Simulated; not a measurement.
# Cu5Dy, r2SCAN: a self-consistent calculation at fixed positions

Program: an electronic-structure code (development build), plane waves with its own PAW datasets. The cell matches entry 1524135 of the Crystallography Open Database, at 1.029 times its volume per atom.

## Input

Lengths are in Å, energies in eV and positions fractional. Keys for the starting density, mixing and convergence are left out.

```yaml
crystal:
  lattice:
    - [0.0, 3.54677791, 3.54677791]
    - [3.54677791, 0.0, 3.54677791]
    - [3.54677791, 3.54677791, 0.0]
  atoms:
    - { symbol: Cu, position: [0.625, 0.625, 0.625] }
    - { symbol: Cu, position: [0.125, 0.625, 0.625] }
    - { symbol: Cu, position: [0.625, 0.625, 0.125] }
    - { symbol: Cu, position: [0.625, 0.125, 0.625] }
    - { symbol: Dy, position: [0.0, 0.0, 0.0] }
    - { symbol: Cu, position: [0.25, 0.25, 0.25] }
kpoints:
  mp_grid: { grid: [5, 5, 5], shift: [0.0, 0.0, 0.0] }
magnetization:
  spin_polarized: false
scf:
  occupations: { method: gaussian, width: 0.0602 }
  lower_state_search: standard
hamiltonian:
  pseudopotentials: { kind: paw }
  xc: r2scan
basis:
  ecutwfc: 500
```

## Result

- Free energy: -43770.1345 eV per cell, -7295.0224 eV per atom (its zero depends on the PAW datasets)
- Energy extrapolated to zero smearing: -43770.1187 eV per cell
- Valence electrons: 115
- k-points at the start of the run: 63 (the crystal's symmetry wasn't imposed)
- Spin: not polarised

Electrons near each atom are the smooth valence density's integral over a sphere (radii in Å: Cu 1.40, Dy 1.40). The spheres may overlap, only waves up to 11 Å⁻¹ are summed, and the values aren't ionic charges.

| Atom | Electrons |
|---|---|
| Cu 1 | 18.65 |
| Cu 2 | 18.65 |
| Cu 3 | 18.65 |
| Cu 4 | 18.65 |
| Dy 5 | 17.77 |
| Cu 6 | 18.16 |

Long-wave Fourier components of the smooth valence density, as its integral over the cell times exp(-iG·r), in electrons:

| h k l | d, Å | Re | Im |
|---|---|---|---|
| 0 0 1 | 4.096 | -7.95 | 6.76 |
| 0 1 0 | 4.096 | -7.95 | 6.76 |
| 1 0 0 | 4.096 | -7.95 | 6.76 |
| 1 1 1 | 4.096 | -7.95 | -6.76 |
| 0 1 1 | 3.547 | -1.61 | 0.00 |
| 1 0 1 | 3.547 | -1.61 | 0.00 |
| 1 1 0 | 3.547 | -1.61 | 0.00 |
| 0 1 -1 | 2.508 | 24.2 | 0.00 |
| 1 0 -1 | 2.508 | 24.2 | 0.00 |
| 1 1 2 | 2.508 | 24.2 | 0.00 |
| 1 2 1 | 2.508 | 24.2 | 0.00 |
| 1 -1 0 | 2.508 | 24.2 | 0.00 |
| 2 1 1 | 2.508 | 24.2 | 0.00 |
| 0 1 2 | 2.139 | 26.2 | 28.9 |

This state isn't known to be the ground state.
